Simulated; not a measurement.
# Zn2CuP2O8, r2SCAN +U: a self-consistent calculation at fixed positions

Program: an electronic-structure code (development build), plane waves with its own PAW datasets. The cell is a slab in vacuum. It was generated, and needn't be a real material.

## Input

Lengths are in Å, energies in eV and positions fractional. Keys for the starting density, mixing and convergence are left out.

```yaml
crystal:
  lattice:
    - [6.486009, 0.0, 0.0]
    - [-1.810006, 4.764259, 0.0]
    - [0.0, 0.0, 11.924732]
  atoms:
    - { symbol: Zn, position: [0.173578, 0.529014, 0.21] }
    - { symbol: Zn, position: [0.808455, 0.220373, 0.026972] }
    - { symbol: Cu, position: [0.467709, 0.195411, 0.320762] }
    - { symbol: P, position: [0.253116, 0.077451, 0.067089] }
    - { symbol: P, position: [0.710419, 0.686499, 0.179541] }
    - { symbol: O, position: [0.317307, 0.93143, 0.193091] }
    - { symbol: O, position: [0.66261, 0.822158, 0.043422] }
    - { symbol: O, position: [0.100732, 0.248179, 0.082881] }
    - { symbol: O, position: [0.850798, 0.497625, 0.152829] }
    - { symbol: O, position: [0.122569, 0.4242, 0.363584] }
    - { symbol: O, position: [0.816799, 0.936484, 0.240002] }
    - { symbol: O, position: [0.511224, 0.295536, 0.025717] }
    - { symbol: O, position: [0.457264, 0.483881, 0.217554] }
kpoints:
  mp_grid: { grid: [3, 4, 1], shift: [0.5, 0.0, 0.0] }
magnetization:
  spin_polarized: false
scf:
  occupations: { method: fermi_dirac }
  lower_state_search: "off"
hamiltonian:
  pseudopotentials: { kind: paw }
  xc: r2scan
  hubbard:
    projectors: all-electron-ortho-atomic
    sites: [{ species: Cu, l: d, u_eff: 4.79 }]
basis:
  ecutwfc: 500
```

## Result

- Free energy: -19339.7311 eV per cell, -1487.6716 eV per atom (its zero depends on the PAW datasets)
- Energy extrapolated to zero smearing: -19339.5417 eV per cell
- Valence electrons: 101
- k-points at the start of the run: 7
- Spin: not polarised

Electrons near each atom are the smooth valence density's integral over a sphere (radii in Å: Zn 1.40, Cu 1.40, P 1.39, O 0.95). The spheres may overlap, only waves up to 11 Å⁻¹ are summed, and the values aren't ionic charges.

| Atom | Electrons |
|---|---|
| Zn 1 | 11.94 |
| Zn 2 | 11.51 |
| Cu 3 | 18.25 |
| P 4 | 6.43 |
| P 5 | 8.65 |
| O 6 | 5.68 |
| O 7 | 5.63 |
| O 8 | 5.92 |
| O 9 | 5.89 |
| O 10 | 5.34 |
| O 11 | 5.97 |
| O 12 | 5.63 |
| O 13 | 5.84 |

Eigenvalues of the Hubbard occupation matrices (for one spin):

- Cu 3 3d: 0.93 0.98 1.00 1.00 1.00

Long-wave Fourier components of the smooth valence density, as its integral over the cell times exp(-iG·r), in electrons:

| h k l | d, Å | Re | Im |
|---|---|---|---|
| 0 0 1 | 11.925 | 32.2 | -68.1 |
| 1 0 0 | 6.063 | -11.4 | -2.13 |
| 0 0 2 | 5.962 | -15.0 | -16.5 |
| 1 0 1 | 5.405 | -4.94 | 21.9 |
| 1 0 -1 | 5.405 | 13.9 | 3.22 |
| 0 1 0 | 4.764 | -5.57 | -26.6 |
| 1 -1 0 | 4.629 | -5.01 | -0.86 |
| 0 1 1 | 4.424 | -11.9 | 2.17 |
| 0 1 -1 | 4.424 | 13.3 | -12.1 |
| 1 -1 1 | 4.315 | -4.21 | 10.3 |
| 1 -1 -1 | 4.315 | 2.95 | 5.31 |
| 1 0 2 | 4.251 | 12.9 | 4.62 |
| 1 0 -2 | 4.251 | 1.34 | 28.2 |
| 0 0 3 | 3.975 | 14.9 | 0.79 |

This state isn't known to be the ground state.
